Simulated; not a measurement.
# Te2Tm2, PBE: a self-consistent calculation at fixed positions

Program: an electronic-structure code (development build), plane waves with its own PAW datasets. The cell matches entry 1539394 of the Crystallography Open Database, at 1.023 times its volume per atom.

## Input

Lengths are in Å, energies in eV and positions fractional. Keys for the starting density, mixing and convergence are left out.

```yaml
crystal:
  lattice:
    - [0.0, 3.1934867, 3.1934867]
    - [3.1934867, 0.0, 3.1934867]
    - [6.3869734, 6.3869734, 0.0]
  atoms:
    - { symbol: Te, position: [0.0, 0.0, 0.0] }
    - { symbol: Te, position: [0.0, 0.0, 0.5] }
    - { symbol: Tm, position: [0.5, 0.5, 0.25] }
    - { symbol: Tm, position: [0.5, 0.5, 0.75] }
kpoints:
  mp_grid: { grid: [5, 5, 3], shift: [0.5, 0.5, 0.5] }
magnetization:
  spin_polarized: true
scf:
  occupations: { method: fermi_dirac }
hamiltonian:
  pseudopotentials: { kind: paw }
  xc: pbe
basis:
  ecutwfc: 420
```

## Result

- Free energy: -39789.3810 eV per cell, -9947.3452 eV per atom (its zero depends on the PAW datasets)
- Energy extrapolated to zero smearing: -39789.1582 eV per cell
- Valence electrons: 78
- k-points at the start of the run: 24
- Spin: collinear
- Total spin moment of the cell: about 2.2 μB

Electrons near each atom are the smooth valence density's integral over a sphere (radii in Å: Te 1.40, Tm 1.40). The spheres may overlap, only waves up to 11 Å⁻¹ are summed, and the values aren't ionic charges. The spin moments are the program's own, from other spheres that don't overlap.

| Atom | Electrons | Spin moment, μB |
|---|---|---|
| Te 1 | 14.26 | 0.00 |
| Te 2 | 14.26 | 0.00 |
| Tm 3 | 20.79 | 1.14 |
| Tm 4 | 20.79 | 1.14 |

Long-wave Fourier components of the smooth valence density, as its integral over the cell times exp(-iG·r), in electrons:

| h k l | d, Å | Re | Im |
|---|---|---|---|
| 0 0 2 | 3.688 | -12.8 | 0.00 |
| 0 1 0 | 3.688 | -12.8 | 0.00 |
| 1 0 0 | 3.688 | -12.8 | 0.00 |
| 1 1 2 | 3.688 | -12.8 | 0.00 |
| 1 0 2 | 3.193 | 52.5 | 0.00 |
| 0 1 2 | 3.193 | 52.5 | 0.00 |
| 1 1 0 | 3.193 | 52.5 | 0.00 |
| 1 -1 0 | 2.258 | 40.0 | 0.00 |
| 0 1 -2 | 2.258 | 40.0 | 0.00 |
| 1 0 -2 | 2.258 | 40.0 | 0.00 |
| 1 1 4 | 2.258 | 40.0 | 0.00 |
| 1 2 2 | 2.258 | 40.0 | 0.00 |
| 2 1 2 | 2.258 | 40.0 | 0.00 |
| 1 -1 -2 | 1.926 | -11.4 | 0.00 |

This state isn't known to be the ground state. An open f shell has many self-consistent states, and a run often ends in a higher one.
